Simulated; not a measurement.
# S4CdIn2, r2SCAN0: a self-consistent calculation at fixed positions

Program: an electronic-structure code (development build), plane waves with its own PAW datasets. The cell is a known structure type with other elements put in, at an estimated volume. It was generated, and needn't be a real material.

## Input

Lengths are in Å, energies in eV and positions fractional. Keys for the starting density, mixing and convergence are left out.

```yaml
crystal:
  lattice:
    - [0.0, 5.537907, 0.0]
    - [5.537907, 0.0, 0.0]
    - [2.768954, 2.768954, -5.668573]
  atoms:
    - { symbol: S, position: [0.367, 0.407, 0.726] }
    - { symbol: S, position: [0.593, 0.093, 0.274] }
    - { symbol: S, position: [0.907, 0.867, 0.726] }
    - { symbol: S, position: [0.133, 0.633, 0.274] }
    - { symbol: Cd, position: [0.0, 0.0, 0.0] }
    - { symbol: In, position: [0.75, 0.25, 0.5] }
    - { symbol: In, position: [0.5, 0.5, 0.0] }
kpoints:
  mp_grid: { grid: [2, 2, 2], shift: [0, 0, 0] }
magnetization:
  spin_polarized: false
scf:
  occupations: { method: fermi_dirac }
hamiltonian:
  pseudopotentials: { kind: paw }
  xc: r2scan0
basis:
  ecutwfc: 500
```

## Result

The hybrid ran on the mesh above. Its free energy and density were then corrected to a 4×4×3 mesh, by adding the change that an r2SCAN run showed between the two meshes.

- Free energy: -23119.0208 eV per cell, -3302.7173 eV per atom (its zero depends on the PAW datasets)
- Valence electrons: 70
- k-points at the start of the run: 4
- Spin: not polarised

Electrons near each atom are the smooth valence density's integral over a sphere (radii in Å: S 1.32, Cd 1.40, In 1.40). The spheres may overlap, only waves up to 11 Å⁻¹ are summed, and the values aren't ionic charges.

| Atom | Electrons |
|---|---|
| S 1 | 5.36 |
| S 2 | 5.36 |
| S 3 | 5.36 |
| S 4 | 5.36 |
| Cd 5 | 18.81 |
| In 6 | 11.49 |
| In 7 | 11.44 |

Long-wave Fourier components of the smooth valence density, as the integral over the cell of the density times exp(-iG·r), in electrons:

| h k l | d, Å | Re | Im |
|---|---|---|---|
| 0 0 1 | 5.669 | 14.6 | 0.00 |
| 0 1 0 | 4.976 | 6.73 | -8.44 |
| 0 1 1 | 4.976 | 6.73 | 8.44 |
| 1 0 0 | 4.976 | 6.73 | 8.44 |
| 1 0 1 | 4.976 | 6.73 | -8.44 |
| 1 -1 0 | 3.916 | 15.2 | 0.00 |
| 1 1 1 | 3.916 | 15.2 | 0.00 |
| 1 1 0 | 3.222 | 30.0 | 11.7 |
| 1 1 2 | 3.222 | 30.0 | -11.7 |
| 1 -1 1 | 3.222 | 30.0 | 11.7 |
| 1 -1 -1 | 3.222 | 30.0 | -11.7 |
| 0 1 -1 | 3.122 | 6.09 | 8.37 |
| 1 0 -1 | 3.122 | 6.09 | -8.37 |
| 0 1 2 | 3.122 | 6.09 | -8.37 |

This state isn't known to be the ground state.
